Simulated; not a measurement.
# O4Cl2Cd2Bi2, PBE: a self-consistent calculation at fixed positions

Program: an electronic-structure code (development build), plane waves with its own PAW datasets. The cell is strained, with displaced atoms. It was generated, and needn't be a real material.

## Input

Lengths are in Å, energies in eV and positions fractional. Keys for the starting density, mixing and convergence are left out.

```yaml
crystal:
  lattice:
    - [7.44503, 0.001691, 0.010342]
    - [0.000923, 4.086847, 0.043439]
    - [-1.180181, 0.06203, 5.831759]
  atoms:
    - { symbol: O, position: [0.871494, 0.253833, 0.504723] }
    - { symbol: O, position: [0.111456, 0.763068, 0.486963] }
    - { symbol: O, position: [0.417164, 0.186498, 0.559754] }
    - { symbol: O, position: [0.612883, 0.730188, 0.434199] }
    - { symbol: Cl, position: [0.788445, 0.752613, 0.10632] }
    - { symbol: Cl, position: [0.169585, 0.253089, 0.971548] }
    - { symbol: Cd, position: [0.911402, 0.775468, 0.663269] }
    - { symbol: Cd, position: [0.071634, 0.232612, 0.318007] }
    - { symbol: Bi, position: [0.607789, 0.272586, 0.305237] }
    - { symbol: Bi, position: [0.428391, 0.725593, 0.688282] }
kpoints:
  mp_grid: { grid: [3, 5, 3], shift: [0.0, 0.5, 0.0] }
magnetization:
  spin_polarized: false
scf:
  occupations: { method: fermi_dirac }
  lower_state_search: "off"
hamiltonian:
  pseudopotentials: { kind: paw }
  xc: pbe
basis:
  ecutwfc: 420
```

## Result

- Free energy: -45729.7316 eV per cell, -4572.9732 eV per atom (its zero depends on the PAW datasets)
- Energy extrapolated to zero smearing: -45729.7316 eV per cell
- Valence electrons: 108
- k-points at the start of the run: 23
- Spin: not polarised

Electrons near each atom are the smooth valence density's integral over a sphere (radii in Å: O 0.95, Cl 1.28, Cd 1.40, Bi 1.40). The spheres may overlap, only waves up to 11 Å⁻¹ are summed, and the values aren't ionic charges.

| Atom | Electrons |
|---|---|
| O 1 | 5.74 |
| O 2 | 5.66 |
| O 3 | 5.72 |
| O 4 | 5.75 |
| Cl 5 | 6.27 |
| Cl 6 | 6.27 |
| Cd 7 | 18.87 |
| Cd 8 | 18.96 |
| Bi 9 | 12.98 |
| Bi 10 | 12.81 |

Long-wave Fourier components of the smooth valence density, as its integral over the cell times exp(-iG·r), in electrons:

| h k l | d, Å | Re | Im |
|---|---|---|---|
| 1 0 0 | 7.299 | 13.9 | 6.09 |
| 0 0 1 | 5.832 | -36.4 | -4.27 |
| 1 0 -1 | 5.069 | -6.19 | -0.48 |
| 1 0 1 | 4.173 | -0.93 | -6.68 |
| 0 1 0 | 4.086 | 2.91 | 0.19 |
| 2 0 0 | 3.650 | 21.4 | -2.44 |
| 1 1 0 | 3.573 | -6.52 | -3.56 |
| 1 -1 0 | 3.558 | 16.0 | 1.13 |
| 2 0 -1 | 3.411 | 19.9 | -6.23 |
| 0 1 1 | 3.381 | -36.6 | -1.58 |
| 0 1 -1 | 3.314 | 31.3 | -3.96 |
| 1 -1 -1 | 3.205 | -4.03 | 3.21 |
| 1 1 -1 | 3.158 | 6.55 | -0.16 |
| 1 1 1 | 2.946 | -17.7 | -1.02 |

This state isn't known to be the ground state.
